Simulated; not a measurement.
# MgCl2O2H4Br, PBE: a self-consistent calculation at fixed positions

Program: an electronic-structure code (development build), plane waves with its own PAW datasets. The cell is a crystal's, with a point defect. It was generated, and needn't be a real material.

## Input

Lengths are in Å, energies in eV and positions fractional. Keys for the starting density, mixing and convergence are left out.

```yaml
crystal:
  lattice:
    - [4.250908, 4.704636, -0.035767]
    - [4.129674, -4.599864, -0.110407]
    - [0.715844, -0.023407, -4.028389]
  atoms:
    - { symbol: Mg, position: [0.988595, 0.004253, 0.002838] }
    - { symbol: Cl, position: [0.243809, 0.251164, 0.448053] }
    - { symbol: Cl, position: [0.762573, 0.763878, 0.573621] }
    - { symbol: O, position: [0.235176, 0.770081, 0.995342] }
    - { symbol: O, position: [0.770076, 0.237973, 0.009324] }
    - { symbol: H, position: [0.39309, 0.779139, 0.855467] }
    - { symbol: H, position: [0.246518, 0.608406, 0.125291] }
    - { symbol: H, position: [0.593007, 0.21299, 0.130054] }
    - { symbol: H, position: [0.763642, 0.377725, 0.844362] }
    - { symbol: Br, position: [0.95839, 0.487447, 0.236897] }
kpoints:
  mp_grid: { grid: [3, 3, 5], shift: [0.5, 0.0, 0.5] }
magnetization:
  spin_polarized: false
scf:
  occupations: { method: fermi_dirac }
  lower_state_search: "off"
hamiltonian:
  pseudopotentials: { kind: paw }
  xc: pbe
basis:
  ecutwfc: 420
```

## Result

- Free energy: -8064.9427 eV per cell, -806.4943 eV per atom (its zero depends on the PAW datasets)
- Energy extrapolated to zero smearing: -8064.8604 eV per cell
- Valence electrons: 47
- k-points at the start of the run: 23
- Spin: not polarised

Electrons near each atom are the smooth valence density's integral over a sphere (radii in Å: Mg 1.40, Cl 1.28, O 0.95, H 0.66, Br 1.40). The spheres may overlap, only waves up to 11 Å⁻¹ are summed, and the values aren't ionic charges.

| Atom | Electrons |
|---|---|
| Mg 1 | 8.70 |
| Cl 2 | 6.19 |
| Cl 3 | 6.18 |
| O 4 | 5.84 |
| O 5 | 5.84 |
| H 6 | 0.79 |
| H 7 | 0.84 |
| H 8 | 0.66 |
| H 9 | 0.89 |
| Br 10 | 6.22 |

Long-wave Fourier components of the smooth valence density, as its integral over the cell times exp(-iG·r), in electrons:

| h k l | d, Å | Re | Im |
|---|---|---|---|
| 1 0 0 | 6.248 | 15.0 | 1.94 |
| 0 1 0 | 6.077 | 3.86 | -0.68 |
| 1 -1 0 | 4.651 | 1.35 | 0.15 |
| 1 1 0 | 4.112 | 5.55 | -0.82 |
| 0 0 1 | 4.015 | 11.0 | -3.74 |
| 0 1 1 | 3.614 | 3.14 | 3.89 |
| 1 0 1 | 3.607 | 5.53 | -2.90 |
| 1 1 1 | 3.196 | 23.6 | 1.92 |
| 1 0 -1 | 3.188 | 9.53 | 3.67 |
| 0 1 -1 | 3.136 | 10.9 | -2.98 |
| 2 0 0 | 3.124 | -7.47 | 3.27 |
| 1 -1 -1 | 3.064 | -9.27 | -2.77 |
| 0 2 0 | 3.038 | -6.77 | 1.18 |
| 1 -1 1 | 3.014 | -9.84 | 3.55 |

This state isn't known to be the ground state.
